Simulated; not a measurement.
# CaAl2Ge2, a composed functional: a self-consistent calculation at fixed positions

Program: an electronic-structure code (development build), plane waves with its own PAW datasets. The cell is a known structure type with other elements put in, at an estimated volume, with no exact symmetry. It was generated, and needn't be a real material.

## Input

Lengths are in Å, energies in eV and positions fractional. Keys for the starting density, mixing and convergence are left out.

```yaml
crystal:
  lattice:
    - [2.12414536, 3.61793462, -0.01400617]
    - [-2.11402913, 3.61209425, -0.04482431]
    - [0.05331633, -0.05876085, 7.23707472]
  atoms:
    - { symbol: Ca, position: [0.995454, 0.970634, 0.003251] }
    - { symbol: Al, position: [0.304893, 0.371018, 0.63916] }
    - { symbol: Al, position: [0.677354, 0.649947, 0.357929] }
    - { symbol: Ge, position: [0.308504, 0.303825, 0.269667] }
    - { symbol: Ge, position: [0.681486, 0.662772, 0.747137] }
kpoints:
  mp_grid: { grid: [5, 5, 3], shift: [0.5, 0.5, 0.0] }
magnetization:
  spin_polarized: false
scf:
  occupations: { method: fermi_dirac }
  lower_state_search: "off"
hamiltonian:
  pseudopotentials: { kind: paw }
  xc: { exchange: r2scan, correlation: pbe }
basis:
  ecutwfc: 500
```

## Result

- Free energy: -11509.5302 eV per cell, -2301.9060 eV per atom (its zero depends on the PAW datasets)
- Energy extrapolated to zero smearing: -11509.5253 eV per cell
- Valence electrons: 44
- k-points at the start of the run: 38
- Spin: not polarised

Electrons near each atom are the smooth valence density's integral over a sphere (radii in Å: Ca 1.40, Al 1.40, Ge 1.40). The spheres may overlap, only waves up to 11 Å⁻¹ are summed, and the values aren't ionic charges.

| Atom | Electrons |
|---|---|
| Ca 1 | 8.41 |
| Al 2 | 2.04 |
| Al 3 | 2.04 |
| Ge 4 | 13.25 |
| Ge 5 | 13.21 |

Long-wave Fourier components of the smooth valence density, as its integral over the cell times exp(-iG·r), in electrons:

| h k l | d, Å | Re | Im |
|---|---|---|---|
| 0 0 1 | 7.236 | 4.05 | -0.08 |
| 1 0 0 | 3.661 | -2.71 | -0.12 |
| 0 1 0 | 3.651 | -4.08 | 0.27 |
| 0 0 2 | 3.618 | -15.2 | 1.98 |
| 1 1 0 | 3.615 | -8.80 | -0.59 |
| 0 1 -1 | 3.288 | 24.5 | 4.25 |
| 1 0 1 | 3.272 | -11.1 | 0.53 |
| 1 0 -1 | 3.261 | 24.7 | 1.90 |
| 1 1 -1 | 3.255 | -6.95 | -1.31 |
| 0 1 1 | 3.233 | -10.6 | 0.00 |
| 1 1 1 | 3.213 | 21.2 | 2.47 |
| 0 1 -2 | 2.597 | 10.3 | 2.16 |
| 1 0 2 | 2.579 | 13.7 | -0.76 |
| 1 1 -2 | 2.578 | 17.6 | 4.49 |

This state isn't known to be the ground state.
